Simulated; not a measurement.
# MgZn, HSE06: a self-consistent calculation at fixed positions

Program: an electronic-structure code (development build), plane waves with its own PAW datasets. The cell is a known structure type with other elements put in, at an estimated volume. It was generated, and needn't be a real material.

## Input

Lengths are in Å, energies in eV and positions fractional. Keys for the starting density, mixing and convergence are left out.

```yaml
crystal:
  lattice:
    - [3.265767, 0.0, 0.0]
    - [0.0, 3.265767, 0.0]
    - [0.0, 0.0, 3.265767]
  atoms:
    - { symbol: Mg, position: [0.0, 0.0, 0.0] }
    - { symbol: Zn, position: [0.5, 0.5, 0.5] }
kpoints:
  mp_grid: { grid: [4, 4, 4], shift: [0, 0, 0] }
magnetization:
  spin_polarized: false
scf:
  occupations: { method: fermi_dirac }
hamiltonian:
  pseudopotentials: { kind: paw }
  xc: hse06
basis:
  ecutwfc: 420
```

## Result

The hybrid ran on the mesh above. Its free energy and density were then corrected to a 6×6×6 mesh, by adding the change that a PBE run showed between the two meshes.

- Free energy: -5243.0938 eV per cell, -2621.5469 eV per atom (its zero depends on the PAW datasets)
- Valence electrons: 22
- k-points at the start of the run: 10
- Spin: not polarised

Electrons near each atom are the smooth valence density's integral over a sphere (radii in Å: Mg 1.40, Zn 1.40). The spheres may overlap, only waves up to 11 Å⁻¹ are summed, and the values aren't ionic charges.

| Atom | Electrons |
|---|---|
| Mg 1 | 9.00 |
| Zn 2 | 11.19 |

Long-wave Fourier components of the smooth valence density, as its integral over the cell times exp(-iG·r), in electrons:

| h k l | d, Å | Re | Im |
|---|---|---|---|
| 0 0 1 | 3.266 | -1.51 | 0.00 |
| 0 1 0 | 3.266 | -1.51 | 0.00 |
| 1 0 0 | 3.266 | -1.51 | 0.00 |
| 0 1 1 | 2.309 | 13.3 | 0.00 |
| 0 1 -1 | 2.309 | 13.3 | 0.00 |
| 1 0 1 | 2.309 | 13.3 | 0.00 |
| 1 0 -1 | 2.309 | 13.3 | 0.00 |
| 1 1 0 | 2.309 | 13.3 | 0.00 |
| 1 -1 0 | 2.309 | 13.3 | 0.00 |
| 1 1 1 | 1.885 | -0.52 | 0.00 |
| 1 1 -1 | 1.885 | -0.52 | 0.00 |
| 1 -1 1 | 1.885 | -0.52 | 0.00 |
| 1 -1 -1 | 1.885 | -0.52 | 0.00 |
| 0 0 2 | 1.633 | 10.3 | 0.00 |

This state isn't known to be the ground state.
